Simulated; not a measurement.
# V2H2Ge6, PBE: a self-consistent calculation at fixed positions

Program: an electronic-structure code (development build), plane waves with its own PAW datasets. The cell is a known structure type with other elements put in, at an estimated volume. It was generated, and needn't be a real material.

## Input

Lengths are in Å, energies in eV and positions fractional. Keys for the starting density, mixing and convergence are left out.

```yaml
crystal:
  lattice:
    - [2.98462, 5.169511, 0.0]
    - [-2.98462, 5.169511, 0.0]
    - [0.0, 0.0, 4.983566]
  atoms:
    - { symbol: V, position: [0.0, 0.0, 0.0] }
    - { symbol: V, position: [0.0, 0.0, 0.5] }
    - { symbol: H, position: [0.3333, 0.3334, 0.75] }
    - { symbol: H, position: [0.6666, 0.6667, 0.25] }
    - { symbol: Ge, position: [0.16, 0.16, 0.25] }
    - { symbol: Ge, position: [0.84, 0.32, 0.75] }
    - { symbol: Ge, position: [0.68, 0.16, 0.25] }
    - { symbol: Ge, position: [0.84, 0.84, 0.75] }
    - { symbol: Ge, position: [0.16, 0.68, 0.25] }
    - { symbol: Ge, position: [0.32, 0.84, 0.75] }
kpoints:
  mp_grid: { grid: [4, 4, 4], shift: [0.0, 0.0, 0.0] }
magnetization:
  spin_polarized: false
scf:
  occupations: { method: cold, width: 0.0164 }
  lower_state_search: "off"
hamiltonian:
  pseudopotentials: { kind: paw }
  xc: pbe
basis:
  ecutwfc: 420
```

## Result

- Free energy: -31607.3819 eV per cell, -3160.7382 eV per atom (its zero depends on the PAW datasets)
- Energy extrapolated to zero smearing: -31607.3815 eV per cell
- Valence electrons: 112
- k-points at the start of the run: 21
- Spin: not polarised

Electrons near each atom are the smooth valence density's integral over a sphere (radii in Å: V 1.40, H 0.66, Ge 1.40). The spheres may overlap, only waves up to 11 Å⁻¹ are summed, and the values aren't ionic charges.

| Atom | Electrons |
|---|---|
| V 1 | 14.87 |
| V 2 | 14.87 |
| H 3 | 0.51 |
| H 4 | 0.51 |
| Ge 5 | 13.51 |
| Ge 6 | 13.51 |
| Ge 7 | 13.51 |
| Ge 8 | 13.51 |
| Ge 9 | 13.51 |
| Ge 10 | 13.51 |

Long-wave Fourier components of the smooth valence density, as its integral over the cell times exp(-iG·r), in electrons:

| h k l | d, Å | Re | Im |
|---|---|---|---|
| 0 1 0 | 5.170 | 37.0 | 0.00 |
| 1 0 0 | 5.170 | 37.0 | 0.00 |
| 1 1 0 | 5.170 | 37.0 | 0.00 |
| 0 1 1 | 3.588 | -15.1 | 0.00 |
| 0 1 -1 | 3.588 | 15.1 | 0.00 |
| 1 0 1 | 3.588 | -15.1 | 0.00 |
| 1 0 -1 | 3.588 | 15.1 | 0.00 |
| 1 1 1 | 3.588 | 15.1 | 0.00 |
| 1 1 -1 | 3.588 | -15.1 | 0.00 |
| 1 -1 0 | 2.985 | -0.22 | 0.00 |
| 1 2 0 | 2.985 | -0.22 | 0.00 |
| 2 1 0 | 2.985 | -0.22 | 0.00 |
| 0 2 0 | 2.585 | -11.7 | 0.00 |
| 2 0 0 | 2.585 | -11.7 | 0.00 |

This state isn't known to be the ground state.
